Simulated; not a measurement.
# Nb3Mn3Tl3, PBE: a self-consistent calculation at fixed positions

Program: an electronic-structure code (development build), plane waves with its own PAW datasets. The cell is a known structure type with other elements put in, at an estimated volume. It was generated, and needn't be a real material.

## Input

Lengths are in Å, energies in eV and positions fractional. Keys for the starting density, mixing and convergence are left out.

```yaml
crystal:
  lattice:
    - [7.067573, 0.0, 0.0]
    - [-3.533787, 6.120699, 0.0]
    - [0.0, 0.0, 3.913823]
  atoms:
    - { symbol: Nb, position: [0.589, 0.0, 0.5] }
    - { symbol: Nb, position: [0.411, 0.411, 0.5] }
    - { symbol: Nb, position: [0.0, 0.589, 0.5] }
    - { symbol: Mn, position: [0.242, 0.0, 0.0] }
    - { symbol: Mn, position: [0.758, 0.758, 0.0] }
    - { symbol: Mn, position: [0.0, 0.242, 0.0] }
    - { symbol: Tl, position: [0.3333, 0.6667, 0.0] }
    - { symbol: Tl, position: [0.6667, 0.3333, 0.0] }
    - { symbol: Tl, position: [0.0, 0.0, 0.5] }
kpoints:
  mp_grid: { grid: [3, 3, 5], shift: [0.0, 0.0, 0.0] }
magnetization:
  spin_polarized: false
scf:
  occupations: { method: methfessel_paxton, width: 0.1544 }
  lower_state_search: "off"
hamiltonian:
  pseudopotentials: { kind: paw }
  xc: pbe
basis:
  ecutwfc: 420
```

## Result

- Free energy: -59678.3178 eV per cell, -6630.9242 eV per atom (its zero depends on the PAW datasets)
- Energy extrapolated to zero smearing: -59678.3137 eV per cell
- Valence electrons: 123
- k-points at the start of the run: 12
- Spin: not polarised

Electrons near each atom are the smooth valence density's integral over a sphere (radii in Å: Nb 1.40, Mn 1.40, Tl 1.40). The spheres may overlap, only waves up to 11 Å⁻¹ are summed, and the values aren't ionic charges.

| Atom | Electrons |
|---|---|
| Nb 1 | 11.05 |
| Nb 2 | 11.05 |
| Nb 3 | 11.05 |
| Mn 4 | 14.39 |
| Mn 5 | 14.39 |
| Mn 6 | 14.39 |
| Tl 7 | 11.67 |
| Tl 8 | 11.67 |
| Tl 9 | 11.79 |

Long-wave Fourier components of the smooth valence density, as its integral over the cell times exp(-iG·r), in electrons:

| h k l | d, Å | Re | Im |
|---|---|---|---|
| 0 1 0 | 6.121 | 7.40 | 0.00 |
| 1 0 0 | 6.121 | 7.40 | 0.00 |
| 1 -1 0 | 6.121 | 7.39 | 0.00 |
| 0 0 1 | 3.914 | 18.8 | 0.00 |
| 1 1 0 | 3.534 | 4.10 | -6.14 |
| 1 -2 0 | 3.534 | 4.10 | -6.14 |
| 2 -1 0 | 3.534 | 4.10 | 6.14 |
| 0 1 1 | 3.297 | 2.10 | 0.00 |
| 0 1 -1 | 3.297 | 2.10 | 0.00 |
| 1 0 1 | 3.297 | 2.10 | 0.00 |
| 1 0 -1 | 3.297 | 2.10 | 0.00 |
| 1 -1 1 | 3.297 | 2.09 | 0.00 |
| 1 -1 -1 | 3.297 | 2.09 | 0.00 |
| 0 2 0 | 3.060 | 2.38 | 0.00 |

This state isn't known to be the ground state.
